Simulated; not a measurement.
# Sn2O10Na2Ta2, a composed functional: a self-consistent calculation at fixed positions

Program: an electronic-structure code (development build), plane waves with its own PAW datasets. The cell is a known structure type with other elements put in, at an estimated volume. It was generated, and needn't be a real material.

## Input

Lengths are in Å, energies in eV and positions fractional. Keys for the starting density, mixing and convergence are left out.

```yaml
crystal:
  lattice:
    - [3.56872, 4.649153, 0.0]
    - [3.56872, -4.649153, 0.0]
    - [3.243054, 0.0, -7.002565]
  atoms:
    - { symbol: Sn, position: [0.3175, 0.6825, 0.75] }
    - { symbol: Sn, position: [0.6825, 0.3175, 0.25] }
    - { symbol: O, position: [0.3034, 0.893, 0.8873] }
    - { symbol: O, position: [0.107, 0.6966, 0.6127] }
    - { symbol: O, position: [0.6966, 0.107, 0.1127] }
    - { symbol: O, position: [0.893, 0.3034, 0.3873] }
    - { symbol: Na, position: [0.3301, 0.6699, 0.25] }
    - { symbol: Na, position: [0.6699, 0.3301, 0.75] }
    - { symbol: O, position: [0.0646, 0.9354, 0.25] }
    - { symbol: O, position: [0.9354, 0.0646, 0.75] }
    - { symbol: Ta, position: [0.0, 0.0, 0.0] }
    - { symbol: Ta, position: [0.0, 0.0, 0.5] }
    - { symbol: O, position: [0.6338, 0.7566, 0.5891] }
    - { symbol: O, position: [0.2434, 0.3662, 0.9109] }
    - { symbol: O, position: [0.3662, 0.2434, 0.4109] }
    - { symbol: O, position: [0.7566, 0.6338, 0.0891] }
kpoints:
  mp_grid: { grid: [4, 4, 3], shift: [0.0, 0.0, 0.0] }
magnetization:
  spin_polarized: false
scf:
  occupations: { method: gaussian, width: 0.0201 }
  lower_state_search: "off"
hamiltonian:
  pseudopotentials: { kind: paw }
  xc: { exchange: r2scan, correlation: pbesol }
basis:
  ecutwfc: 500
```

## Result

- Free energy: -40698.6095 eV per cell, -2543.6631 eV per atom (its zero depends on the PAW datasets)
- Energy extrapolated to zero smearing: -40698.6095 eV per cell
- Valence electrons: 132
- k-points at the start of the run: 17
- Spin: not polarised

Electrons near each atom are the smooth valence density's integral over a sphere (radii in Å: Sn 1.40, O 0.95, Na 1.40, Ta 1.40). The spheres may overlap, only waves up to 11 Å⁻¹ are summed, and the values aren't ionic charges.

| Atom | Electrons |
|---|---|
| Sn 1 | 13.84 |
| Sn 2 | 13.84 |
| O 3 | 5.85 |
| O 4 | 5.85 |
| O 5 | 5.85 |
| O 6 | 5.85 |
| Na 7 | 8.20 |
| Na 8 | 8.20 |
| O 9 | 5.78 |
| O 10 | 5.78 |
| Ta 11 | 11.23 |
| Ta 12 | 11.23 |
| O 13 | 5.86 |
| O 14 | 5.86 |
| O 15 | 5.86 |
| O 16 | 5.86 |

Long-wave Fourier components of the smooth valence density, as its integral over the cell times exp(-iG·r), in electrons:

| h k l | d, Å | Re | Im |
|---|---|---|---|
| 0 1 0 | 5.314 | 11.2 | 0.00 |
| 1 0 0 | 5.314 | 11.2 | 0.00 |
| 0 1 1 | 5.180 | -12.1 | 0.00 |
| 1 0 1 | 5.180 | 12.1 | 0.00 |
| 1 -1 0 | 4.649 | 0.78 | 0.00 |
| 1 -1 1 | 3.873 | -10.0 | 0.00 |
| 1 -1 -1 | 3.873 | 10.0 | 0.00 |
| 0 1 -1 | 3.668 | 14.6 | 0.00 |
| 1 0 -1 | 3.668 | -14.6 | 0.00 |
| 0 1 2 | 3.537 | 36.7 | 0.00 |
| 1 0 2 | 3.537 | 36.7 | 0.00 |
| 0 0 2 | 3.501 | -15.6 | 0.00 |
| 1 1 0 | 3.238 | 45.4 | 0.00 |
| 1 1 2 | 3.119 | -25.0 | 0.00 |

This state isn't known to be the ground state.
